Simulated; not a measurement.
# Ni2Ge2Pr, a composed functional +U: a self-consistent calculation at fixed positions

Program: an electronic-structure code (development build), plane waves with its own PAW datasets. The cell is a known structure type with other elements put in, at an estimated volume. It was generated, and needn't be a real material.

## Input

Lengths are in Å, energies in eV and positions fractional. Keys for the starting density, mixing and convergence are left out.

```yaml
crystal:
  lattice:
    - [0.0, 4.08739368, 0.0]
    - [4.08739368, 0.0, 0.0]
    - [2.04369734, 2.04369734, -5.26117612]
  atoms:
    - { symbol: Ni, position: [0.75, 0.25, 0.5] }
    - { symbol: Ni, position: [0.25, 0.75, 0.5] }
    - { symbol: Ge, position: [0.372, 0.372, 0.256] }
    - { symbol: Ge, position: [0.628, 0.628, 0.744] }
    - { symbol: Pr, position: [0.0, 0.0, 0.0] }
kpoints:
  mp_grid: { grid: [5, 5, 4], shift: [0.5, 0.5, 0.0] }
magnetization:
  spin_polarized: false
scf:
  occupations: { method: methfessel_paxton, width: 0.0302 }
hamiltonian:
  pseudopotentials: { kind: paw }
  xc:
    exchange: { pbe: { weight: 1.0, kappa: 1.015, mu: 0.2018 } }
    correlation: lda
  hubbard:
    projectors: all-electron-ortho-atomic
    sites: [{ species: Pr, l: f, u_eff: 2.95 }]
basis:
  ecutwfc: 420
```

## Result

- Free energy: -27365.6089 eV per cell, -5473.1218 eV per atom (its zero depends on the PAW datasets)
- Energy extrapolated to zero smearing: -27365.6087 eV per cell
- Valence electrons: 77
- k-points at the start of the run: 51 (the crystal's symmetry wasn't imposed)
- Spin: not polarised

Electrons near each atom are the smooth valence density's integral over a sphere (radii in Å: Ni 1.38, Ge 1.40, Pr 1.40). The spheres may overlap, only waves up to 11 Å⁻¹ are summed, and the values aren't ionic charges.

| Atom | Electrons |
|---|---|
| Ni 1 | 17.74 |
| Ni 2 | 17.74 |
| Ge 3 | 13.21 |
| Ge 4 | 13.21 |
| Pr 5 | 10.48 |

Eigenvalues of the Hubbard occupation matrices (for one spin):

- Pr 5 4f: 0.01 0.01 0.02 0.02 0.03 0.03 0.99

Long-wave Fourier components of the smooth valence density, as its integral over the cell times exp(-iG·r), in electrons:

| h k l | d, Å | Re | Im |
|---|---|---|---|
| 0 0 1 | 5.261 | -24.0 | 0.00 |
| 0 1 1 | 3.810 | -7.76 | 0.00 |
| 1 0 1 | 3.810 | -7.77 | 0.00 |
| 0 1 0 | 3.810 | -7.76 | 0.00 |
| 1 0 0 | 3.810 | -7.76 | 0.00 |
| 1 -1 0 | 2.890 | -2.63 | 0.00 |
| 1 1 1 | 2.890 | -2.63 | 0.00 |
| 0 1 2 | 2.662 | 18.1 | 0.00 |
| 1 0 2 | 2.662 | 18.1 | 0.00 |
| 0 1 -1 | 2.662 | 18.1 | 0.00 |
| 1 0 -1 | 2.662 | 18.1 | 0.00 |
| 0 0 2 | 2.631 | 12.0 | 0.00 |
| 1 1 2 | 2.533 | 28.5 | 0.00 |
| 1 -1 1 | 2.533 | 28.5 | 0.00 |

This state isn't known to be the ground state.
